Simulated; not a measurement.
# Rh3Sc, PBE0: a self-consistent calculation at fixed positions

Program: an electronic-structure code (development build), plane waves with its own PAW datasets. The cell is a known structure type with other elements put in, at an estimated volume. It was generated, and needn't be a real material.

## Input

Lengths are in Å, energies in eV and positions fractional. Keys for the starting density, mixing and convergence are left out.

```yaml
crystal:
  lattice:
    - [3.96768, 0.0, 0.0]
    - [0.0, 3.96768, 0.0]
    - [0.0, 0.0, 3.96768]
  atoms:
    - { symbol: Rh, position: [0.0, 0.5, 0.5] }
    - { symbol: Rh, position: [0.5, 0.0, 0.5] }
    - { symbol: Rh, position: [0.5, 0.5, 0.0] }
    - { symbol: Sc, position: [0.0, 0.0, 0.0] }
kpoints:
  mp_grid: { grid: [3, 3, 3], shift: [0, 0, 0] }
magnetization:
  spin_polarized: false
scf:
  occupations: { method: fermi_dirac, width: 0.081 }
hamiltonian:
  pseudopotentials: { kind: paw }
  xc: pbe0
basis:
  ecutwfc: 420
```

## Result

The hybrid ran on the mesh above. Its free energy and density were then corrected to a 5×5×5 mesh, by adding the change that a PBE run showed between the two meshes.

- Free energy: -21351.4407 eV per cell, -5337.8602 eV per atom (its zero depends on the PAW datasets)
- Valence electrons: 62
- k-points at the start of the run: 4
- Spin: not polarised

Electrons near each atom are the smooth valence density's integral over a sphere (radii in Å: Rh 1.40, Sc 1.40). The spheres may overlap, only waves up to 11 Å⁻¹ are summed, and the values aren't ionic charges.

| Atom | Electrons |
|---|---|
| Rh 1 | 16.30 |
| Rh 2 | 16.30 |
| Rh 3 | 16.30 |
| Sc 4 | 9.67 |

Long-wave Fourier components of the smooth valence density, as its integral over the cell times exp(-iG·r), in electrons:

| h k l | d, Å | Re | Im |
|---|---|---|---|
| 0 0 1 | 3.968 | -5.25 | 0.00 |
| 0 1 0 | 3.968 | -5.25 | 0.00 |
| 1 0 0 | 3.968 | -5.25 | 0.00 |
| 0 1 1 | 2.806 | -4.21 | 0.00 |
| 0 1 -1 | 2.806 | -4.21 | 0.00 |
| 1 0 1 | 2.806 | -4.21 | 0.00 |
| 1 0 -1 | 2.806 | -4.21 | 0.00 |
| 1 1 0 | 2.806 | -4.21 | 0.00 |
| 1 -1 0 | 2.806 | -4.21 | 0.00 |
| 1 1 1 | 2.291 | 28.9 | 0.00 |
| 1 1 -1 | 2.291 | 28.9 | 0.00 |
| 1 -1 1 | 2.291 | 28.9 | 0.00 |
| 1 -1 -1 | 2.291 | 28.9 | 0.00 |
| 0 0 2 | 1.984 | 23.7 | 0.00 |

This state isn't known to be the ground state.
